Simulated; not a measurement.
# PtK2Br6, BLYP: a self-consistent calculation at fixed positions

Program: an electronic-structure code (development build), plane waves with its own PAW datasets. The cell is strained, with displaced atoms. It was generated, and needn't be a real material.

## Input

Lengths are in Å, energies in eV and positions fractional. Keys for the starting density, mixing and convergence are left out.

```yaml
crystal:
  lattice:
    - [-0.037276, 5.096952, 5.093223]
    - [5.089545, -0.013265, 5.069212]
    - [5.041238, 5.024635, 0.035042]
  atoms:
    - { symbol: Pt, position: [0.979902, 0.060867, 0.979421] }
    - { symbol: K, position: [0.290805, 0.250967, 0.250145] }
    - { symbol: K, position: [0.745148, 0.788196, 0.752638] }
    - { symbol: Br, position: [0.78042, 0.226893, 0.245089] }
    - { symbol: Br, position: [0.264373, 0.76664, 0.194951] }
    - { symbol: Br, position: [0.225246, 0.800836, 0.725176] }
    - { symbol: Br, position: [0.779291, 0.253382, 0.716433] }
    - { symbol: Br, position: [0.246419, 0.219714, 0.761154] }
    - { symbol: Br, position: [0.752029, 0.749782, 0.246268] }
kpoints:
  mp_grid: { grid: [3, 3, 3], shift: [0.5, 0.5, 0.0] }
magnetization:
  spin_polarized: false
scf:
  occupations: { method: fermi_dirac }
  lower_state_search: "off"
hamiltonian:
  pseudopotentials: { kind: paw }
  xc: blyp
basis:
  ecutwfc: 420
```

## Result

- Free energy: -32411.2386 eV per cell, -3601.2487 eV per atom (its zero depends on the PAW datasets)
- Energy extrapolated to zero smearing: -32411.2357 eV per cell
- Valence electrons: 78
- k-points at the start of the run: 14
- Spin: not polarised

Electrons near each atom are the smooth valence density's integral over a sphere (radii in Å: Pt 1.40, K 1.40, Br 1.40). The spheres may overlap, only waves up to 11 Å⁻¹ are summed, and the values aren't ionic charges.

| Atom | Electrons |
|---|---|
| Pt 1 | 17.37 |
| K 2 | 7.80 |
| K 3 | 7.81 |
| Br 4 | 6.36 |
| Br 5 | 6.08 |
| Br 6 | 6.08 |
| Br 7 | 6.19 |
| Br 8 | 6.40 |
| Br 9 | 6.05 |

Long-wave Fourier components of the smooth valence density, as its integral over the cell times exp(-iG·r), in electrons:

| h k l | d, Å | Re | Im |
|---|---|---|---|
| 1 0 0 | 5.908 | 15.9 | 2.05 |
| 0 1 0 | 5.870 | 20.1 | -5.92 |
| 1 1 1 | 5.850 | 17.1 | -1.78 |
| 0 0 1 | 5.796 | 15.9 | 2.07 |
| 0 1 1 | 5.083 | 10.6 | 1.00 |
| 1 0 1 | 5.067 | 10.6 | 4.57 |
| 1 1 0 | 5.063 | 10.7 | -4.62 |
| 1 -1 0 | 3.619 | 14.9 | 5.62 |
| 2 1 1 | 3.603 | 15.3 | -4.42 |
| 1 2 1 | 3.592 | 14.2 | -10.7 |
| 1 0 -1 | 3.583 | 15.4 | -3.57 |
| 0 1 -1 | 3.561 | 14.6 | -7.01 |
| 1 1 2 | 3.559 | 16.3 | -5.70 |
| 2 0 1 | 3.079 | 14.3 | 3.60 |

This state isn't known to be the ground state.
